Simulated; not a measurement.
# Ca2S2F2, a composed functional: a self-consistent calculation at fixed positions

Program: an electronic-structure code (development build), plane waves with its own PAW datasets. The cell is a known structure type with other elements put in, then strained and with its atoms displaced. It was generated, and needn't be a real material.

## Input

Lengths are in Å, energies in eV and positions fractional. Keys for the starting density, mixing and convergence are left out.

```yaml
crystal:
  lattice:
    - [2.894191, 2.932949, -0.005746]
    - [2.923519, -2.961746, -0.024674]
    - [1.718716, -0.030197, -6.689071]
  atoms:
    - { symbol: Ca, position: [0.308647, 0.293823, 0.782054] }
    - { symbol: Ca, position: [0.667576, 0.693594, 0.225025] }
    - { symbol: S, position: [0.83833, 0.845639, 0.636013] }
    - { symbol: S, position: [0.148451, 0.151083, 0.383698] }
    - { symbol: F, position: [0.256943, 0.731506, 0.982363] }
    - { symbol: F, position: [0.754596, 0.276985, 0.991804] }
kpoints:
  mp_grid: { grid: [3, 3, 2], shift: [0, 0, 0] }
magnetization:
  spin_polarized: false
scf:
  occupations: { method: methfessel_paxton, width: 0.1026 }
hamiltonian:
  pseudopotentials: { kind: paw }
  xc: { preset: r2scan0, exx: 0.102 }
basis:
  ecutwfc: 500
```

## Result

The hybrid ran on the mesh above. Its free energy and density were then corrected to a 5×5×3 mesh, by adding the change that an r2SCAN run showed between the two meshes.

- Free energy: -7084.3135 eV per cell, -1180.7189 eV per atom (its zero depends on the PAW datasets)
- Valence electrons: 46
- k-points at the start of the run: 10
- Spin: not polarised

Electrons near each atom are the smooth valence density's integral over a sphere (radii in Å: Ca 1.40, S 1.32, F 0.96). The spheres may overlap, only waves up to 11 Å⁻¹ are summed, and the values aren't ionic charges.

| Atom | Electrons |
|---|---|
| Ca 1 | 8.29 |
| Ca 2 | 8.22 |
| S 3 | 5.35 |
| S 4 | 5.36 |
| F 5 | 6.72 |
| F 6 | 6.72 |

Long-wave Fourier components of the smooth valence density, as its integral over the cell times exp(-iG·r), in electrons:

| h k l | d, Å | Re | Im |
|---|---|---|---|
| 0 0 1 | 6.680 | 9.32 | 1.51 |
| 0 1 0 | 4.087 | -1.53 | -0.11 |
| 1 0 0 | 4.054 | -1.57 | -0.28 |
| 0 1 1 | 3.822 | 2.36 | 0.44 |
| 1 0 1 | 3.778 | 3.89 | 0.70 |
| 0 0 2 | 3.340 | 0.10 | 2.42 |
| 0 1 -1 | 3.225 | -11.8 | -0.51 |
| 1 0 -1 | 3.220 | -10.5 | -0.93 |
| 1 -1 0 | 2.947 | 4.76 | 0.64 |
| 1 1 1 | 2.866 | 0.12 | -0.58 |
| 0 1 2 | 2.865 | 8.26 | -0.72 |
| 1 0 2 | 2.838 | 11.9 | 0.02 |
| 1 1 0 | 2.813 | 1.16 | -1.63 |
| 1 -1 -1 | 2.703 | -12.6 | 0.70 |

This state isn't known to be the ground state.
